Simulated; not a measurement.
# Li4O6C2, r2SCAN: a self-consistent calculation at fixed positions

Program: an electronic-structure code (development build), plane waves with its own PAW datasets. The cell is disordered. It was generated, and needn't be a real material.

## Input

Lengths are in Å, energies in eV and positions fractional. Keys for the starting density, mixing and convergence are left out.

```yaml
crystal:
  lattice:
    - [4.956732, 0.989807, 0.058675]
    - [0.22459, 5.421527, 0.146845]
    - [-0.110232, 0.185518, 4.558074]
  atoms:
    - { symbol: Li, position: [0.679906, 0.204365, 0.536346] }
    - { symbol: Li, position: [0.110623, 0.166104, 0.881448] }
    - { symbol: Li, position: [0.317492, 0.570461, 0.773318] }
    - { symbol: Li, position: [0.55819, 0.889613, 0.159565] }
    - { symbol: O, position: [0.076055, 0.932556, 0.418196] }
    - { symbol: O, position: [0.984404, 0.629206, 0.433758] }
    - { symbol: O, position: [0.353426, 0.43995, 0.245016] }
    - { symbol: O, position: [0.707707, 0.351576, 0.065248] }
    - { symbol: C, position: [0.07152, 0.287279, 0.35299] }
    - { symbol: C, position: [0.789198, 0.792644, 0.737927] }
    - { symbol: O, position: [0.950436, 0.553316, 0.04135] }
    - { symbol: O, position: [0.424482, 0.927755, 0.618614] }
kpoints:
  mp_grid: { grid: [4, 4, 4], shift: [0.5, 0.5, 0.5] }
magnetization:
  spin_polarized: false
scf:
  occupations: { method: methfessel_paxton, width: 0.0126 }
  lower_state_search: "off"
hamiltonian:
  pseudopotentials: { kind: paw }
  xc: r2scan
basis:
  ecutwfc: 500
```

## Result

- Free energy: -4713.9295 eV per cell, -392.8275 eV per atom (its zero depends on the PAW datasets)
- Energy extrapolated to zero smearing: -4713.9295 eV per cell
- Valence electrons: 56
- k-points at the start of the run: 32
- Spin: not polarised

Electrons near each atom are the smooth valence density's integral over a sphere (radii in Å: Li 1.40, O 0.95, C 1.06). The spheres may overlap, only waves up to 11 Å⁻¹ are summed, and the values aren't ionic charges.

| Atom | Electrons |
|---|---|
| Li 1 | 2.88 |
| Li 2 | 2.75 |
| Li 3 | 2.75 |
| Li 4 | 2.52 |
| O 5 | 5.41 |
| O 6 | 5.44 |
| O 7 | 5.44 |
| O 8 | 5.40 |
| C 9 | 3.22 |
| C 10 | 3.20 |
| O 11 | 5.46 |
| O 12 | 5.48 |

Long-wave Fourier components of the smooth valence density, as its integral over the cell times exp(-iG·r), in electrons:

| h k l | d, Å | Re | Im |
|---|---|---|---|
| 0 1 0 | 5.261 | -5.60 | 2.16 |
| 1 0 0 | 4.911 | 6.95 | -0.81 |
| 0 0 1 | 4.552 | -4.31 | -6.84 |
| 1 1 0 | 4.109 | -3.97 | 1.40 |
| 0 1 1 | 3.567 | -14.8 | 2.07 |
| 1 0 -1 | 3.373 | -0.80 | 10.5 |
| 0 1 -1 | 3.330 | -5.51 | -13.2 |
| 1 0 1 | 3.305 | -3.41 | 2.35 |
| 1 -1 0 | 3.228 | -5.39 | -4.86 |
| 1 1 1 | 3.108 | 3.40 | -5.01 |
| 1 1 -1 | 2.995 | -4.53 | -0.32 |
| 1 -1 -1 | 2.706 | 2.00 | 3.14 |
| 0 2 0 | 2.631 | 5.79 | 5.83 |
| 1 2 0 | 2.589 | -1.17 | -16.9 |

This state isn't known to be the ground state.
